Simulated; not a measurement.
# SrTl, PBE: a self-consistent calculation at fixed positions

Program: an electronic-structure code (development build), plane waves with its own PAW datasets. The cell matches entry 1527197 of the Crystallography Open Database, at 1.020 times its volume per atom.

## Input

Lengths are in Å, energies in eV and positions fractional. Keys for the starting density, mixing and convergence are left out.

```yaml
crystal:
  lattice:
    - [4.064769, 0.0, 0.0]
    - [0.0, 4.064769, 0.0]
    - [0.0, 0.0, 4.064769]
  atoms:
    - { symbol: Sr, position: [0.0, 0.0, 0.0] }
    - { symbol: Tl, position: [0.5, 0.5, 0.5] }
kpoints:
  mp_grid: { grid: [5, 5, 5], shift: [0.0, 0.0, 0.0] }
magnetization:
  spin_polarized: false
scf:
  occupations: { method: gaussian, width: 0.0785 }
  lower_state_search: "off"
hamiltonian:
  pseudopotentials: { kind: paw }
  xc: pbe
basis:
  ecutwfc: 420
```

## Result

- Free energy: -14989.1685 eV per cell, -7494.5842 eV per atom (its zero depends on the PAW datasets)
- Energy extrapolated to zero smearing: -14989.1622 eV per cell
- Valence electrons: 23
- k-points at the start of the run: 10
- Spin: not polarised

Electrons near each atom are the smooth valence density's integral over a sphere (radii in Å: Sr 1.40, Tl 1.40). The spheres may overlap, only waves up to 11 Å⁻¹ are summed, and the values aren't ionic charges.

| Atom | Electrons |
|---|---|
| Sr 1 | 8.03 |
| Tl 2 | 11.32 |

Long-wave Fourier components of the smooth valence density, as its integral over the cell times exp(-iG·r), in electrons:

| h k l | d, Å | Re | Im |
|---|---|---|---|
| 0 0 1 | 4.065 | -2.88 | 0.00 |
| 0 1 0 | 4.065 | -2.88 | 0.00 |
| 1 0 0 | 4.065 | -2.88 | 0.00 |
| 0 1 1 | 2.874 | 10.9 | 0.00 |
| 0 1 -1 | 2.874 | 10.9 | 0.00 |
| 1 0 1 | 2.874 | 10.9 | 0.00 |
| 1 0 -1 | 2.874 | 10.9 | 0.00 |
| 1 1 0 | 2.874 | 10.9 | 0.00 |
| 1 -1 0 | 2.874 | 10.9 | 0.00 |
| 1 1 1 | 2.347 | -1.64 | 0.00 |
| 1 1 -1 | 2.347 | -1.64 | 0.00 |
| 1 -1 1 | 2.347 | -1.64 | 0.00 |
| 1 -1 -1 | 2.347 | -1.64 | 0.00 |
| 0 0 2 | 2.032 | 6.32 | 0.00 |

This state isn't known to be the ground state.
